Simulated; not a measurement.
# Ni2LaSi2, r2SCANh: a self-consistent calculation at fixed positions

Program: an electronic-structure code (development build), plane waves with its own PAW datasets. The cell matches entry 1537825 of the Crystallography Open Database, at 1.038 times its volume per atom.

## Input

Lengths are in Å, energies in eV and positions fractional. Keys for the starting density, mixing and convergence are left out.

```yaml
crystal:
  lattice:
    - [0.0, 4.15388, 0.0]
    - [4.15388, 0.0, 0.0]
    - [2.07694, 2.07694, -4.909131]
  atoms:
    - { symbol: Ni, position: [0.75, 0.25, 0.5] }
    - { symbol: Ni, position: [0.25, 0.75, 0.5] }
    - { symbol: La, position: [0.0, 0.0, 0.0] }
    - { symbol: Si, position: [0.375, 0.375, 0.25] }
    - { symbol: Si, position: [0.625, 0.625, 0.75] }
kpoints:
  mp_grid: { grid: [3, 3, 2], shift: [0, 0, 0] }
magnetization:
  spin_polarized: false
scf:
  occupations: { method: gaussian, width: 0.1921 }
hamiltonian:
  pseudopotentials: { kind: paw }
  xc: r2scanh
basis:
  ecutwfc: 500
```

## Result

The hybrid ran on the mesh above. Its free energy and density were then corrected to a 5×5×4 mesh, by adding the change that an r2SCAN run showed between the two meshes.

- Free energy: -19234.3875 eV per cell, -3846.8775 eV per atom (its zero depends on the PAW datasets)
- Valence electrons: 55
- k-points at the start of the run: 8
- Spin: not polarised

Electrons near each atom are the smooth valence density's integral over a sphere (radii in Å: Ni 1.38, La 1.40, Si 1.40). The spheres may overlap, only waves up to 11 Å⁻¹ are summed, and the values aren't ionic charges.

| Atom | Electrons |
|---|---|
| Ni 1 | 17.84 |
| Ni 2 | 17.84 |
| La 3 | 8.21 |
| Si 4 | 3.59 |
| Si 5 | 3.59 |

Long-wave Fourier components of the smooth valence density, as its integral over the cell times exp(-iG·r), in electrons:

| h k l | d, Å | Re | Im |
|---|---|---|---|
| 0 0 1 | 4.909 | -25.0 | 0.00 |
| 0 1 0 | 3.826 | 3.03 | 0.00 |
| 0 1 1 | 3.826 | 3.03 | 0.00 |
| 1 0 0 | 3.826 | 3.03 | 0.00 |
| 1 0 1 | 3.826 | 3.03 | 0.00 |
| 1 1 1 | 2.937 | -21.3 | 0.00 |
| 1 -1 0 | 2.937 | -21.3 | 0.00 |
| 0 1 2 | 2.571 | 3.76 | 0.00 |
| 0 1 -1 | 2.571 | 3.75 | 0.00 |
| 1 0 2 | 2.571 | 3.76 | 0.00 |
| 1 0 -1 | 2.571 | 3.75 | 0.00 |
| 1 1 0 | 2.521 | 27.6 | 0.00 |
| 1 1 2 | 2.521 | 27.6 | 0.00 |
| 1 -1 1 | 2.521 | 27.6 | 0.00 |

This state isn't known to be the ground state.
